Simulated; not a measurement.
# LaSi2Ru2, PBE0: a self-consistent calculation at fixed positions

Program: an electronic-structure code (development build), plane waves with its own PAW datasets. The cell is a known structure type with other elements put in, at an estimated volume. It was generated, and needn't be a real material.

## Input

Lengths are in Å, energies in eV and positions fractional. Keys for the starting density, mixing and convergence are left out.

```yaml
crystal:
  lattice:
    - [0.0, 4.160179, 0.0]
    - [4.160179, 0.0, 0.0]
    - [2.08009, 2.08009, -5.218343]
  atoms:
    - { symbol: La, position: [0.0, 0.0, 0.0] }
    - { symbol: Si, position: [0.38, 0.38, 0.24] }
    - { symbol: Si, position: [0.62, 0.62, 0.76] }
    - { symbol: Ru, position: [0.75, 0.25, 0.5] }
    - { symbol: Ru, position: [0.25, 0.75, 0.5] }
kpoints:
  mp_grid: { grid: [3, 3, 2], shift: [0, 0, 0] }
magnetization:
  spin_polarized: false
scf:
  occupations: { method: fermi_dirac }
hamiltonian:
  pseudopotentials: { kind: paw }
  xc: pbe0
basis:
  ecutwfc: 420
```

## Result

The hybrid ran on the mesh above. Its free energy and density were then corrected to a 5×5×4 mesh, by adding the change that a PBE run showed between the two meshes.

- Free energy: -19290.2771 eV per cell, -3858.0554 eV per atom (its zero depends on the PAW datasets)
- Valence electrons: 51
- k-points at the start of the run: 8
- Spin: not polarised

Electrons near each atom are the smooth valence density's integral over a sphere (radii in Å: La 1.40, Si 1.40, Ru 1.40). The spheres may overlap, only waves up to 11 Å⁻¹ are summed, and the values aren't ionic charges.

| Atom | Electrons |
|---|---|
| La 1 | 8.18 |
| Si 2 | 3.70 |
| Si 3 | 3.70 |
| Ru 4 | 15.26 |
| Ru 5 | 15.26 |

Long-wave Fourier components of the smooth valence density, as its integral over the cell times exp(-iG·r), in electrons:

| h k l | d, Å | Re | Im |
|---|---|---|---|
| 0 0 1 | 5.218 | -19.1 | 0.00 |
| 0 1 1 | 3.865 | 3.01 | 0.00 |
| 1 0 1 | 3.865 | 3.01 | 0.00 |
| 0 1 0 | 3.865 | 3.02 | 0.00 |
| 1 0 0 | 3.865 | 3.02 | 0.00 |
| 1 1 1 | 2.942 | -13.2 | 0.00 |
| 1 -1 0 | 2.942 | -13.1 | 0.00 |
| 0 1 2 | 2.669 | 4.09 | 0.00 |
| 0 1 -1 | 2.669 | 4.09 | 0.00 |
| 1 0 2 | 2.669 | 4.09 | 0.00 |
| 1 0 -1 | 2.669 | 4.09 | 0.00 |
| 0 0 2 | 2.609 | 18.2 | 0.00 |
| 1 1 0 | 2.563 | 19.3 | 0.00 |
| 1 1 2 | 2.563 | 19.2 | 0.00 |

This state isn't known to be the ground state.
